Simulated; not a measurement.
# Cl4H4Ca4, PBE: a self-consistent calculation at fixed positions

Program: an electronic-structure code (development build), plane waves with its own PAW datasets. The cell is a slab in vacuum. It was generated, and needn't be a real material.

## Input

Lengths are in Å, energies in eV and positions fractional. Keys for the starting density, mixing and convergence are left out.

```yaml
crystal:
  lattice:
    - [3.866137, 0.0, 0.0]
    - [0.04206, -3.716301, 0.0]
    - [0.0, 0.0, 24.811971]
  atoms:
    - { symbol: Cl, position: [0.181586, 0.267879, 0.207155] }
    - { symbol: Cl, position: [0.090994, 0.321326, 0.478756] }
    - { symbol: Cl, position: [0.713489, 0.775168, 0.121076] }
    - { symbol: Cl, position: [0.62817, 0.815781, 0.393984] }
    - { symbol: H, position: [0.2446, 0.776177, 0.023391] }
    - { symbol: H, position: [0.158734, 0.816591, 0.306369] }
    - { symbol: H, position: [0.729553, 0.287506, 0.025439] }
    - { symbol: H, position: [0.646435, 0.282583, 0.301737] }
    - { symbol: Ca, position: [0.222761, 0.248569, 0.076937] }
    - { symbol: Ca, position: [0.138243, 0.330691, 0.353123] }
    - { symbol: Ca, position: [0.650332, 0.776154, 0.249686] }
    - { symbol: Ca, position: [0.559021, 0.843181, 0.522505] }
kpoints:
  mp_grid: { grid: [5, 5, 1], shift: [0.5, 0.0, 0.0] }
magnetization:
  spin_polarized: false
scf:
  occupations: { method: fermi_dirac }
  lower_state_search: "off"
hamiltonian:
  pseudopotentials: { kind: paw }
  xc: pbe
basis:
  ecutwfc: 420
```

## Result

- Free energy: -11662.0288 eV per cell, -971.8357 eV per atom (its zero depends on the PAW datasets)
- Energy extrapolated to zero smearing: -11661.9702 eV per cell
- Valence electrons: 72
- k-points at the start of the run: 13
- Spin: not polarised

Electrons near each atom are the smooth valence density's integral over a sphere (radii in Å: Cl 1.28, H 0.66, Ca 1.40). The spheres may overlap, only waves up to 11 Å⁻¹ are summed, and the values aren't ionic charges.

| Atom | Electrons |
|---|---|
| Cl 1 | 6.26 |
| Cl 2 | 6.25 |
| Cl 3 | 6.26 |
| Cl 4 | 6.27 |
| H 5 | 0.56 |
| H 6 | 0.68 |
| H 7 | 0.55 |
| H 8 | 0.68 |
| Ca 9 | 8.42 |
| Ca 10 | 8.49 |
| Ca 11 | 8.43 |
| Ca 12 | 8.35 |

Long-wave Fourier components of the smooth valence density, as the integral over the cell of the density times exp(-iG·r), in electrons:

| h k l | d, Å | Re | Im |
|---|---|---|---|
| 0 0 1 | 24.812 | -11.0 | -39.8 |
| 0 0 2 | 12.406 | 5.36 | -2.48 |
| 0 0 3 | 8.271 | -7.21 | -8.07 |
| 0 0 4 | 6.203 | 3.95 | -9.01 |
| 0 0 5 | 4.962 | -9.18 | -1.40 |
| 0 0 6 | 4.135 | -2.38 | -11.5 |
| 1 0 0 | 3.866 | -3.24 | -2.74 |
| 1 0 1 | 3.820 | 1.55 | -3.46 |
| 1 0 -1 | 3.820 | 4.09 | -2.51 |
| 0 1 0 | 3.716 | 1.71 | -0.38 |
| 1 0 2 | 3.691 | -1.22 | -0.28 |
| 1 0 -2 | 3.691 | -1.31 | -5.98 |
| 0 1 1 | 3.675 | -1.92 | -3.82 |
| 0 1 -1 | 3.675 | 0.40 | -5.59 |

This state isn't known to be the ground state.
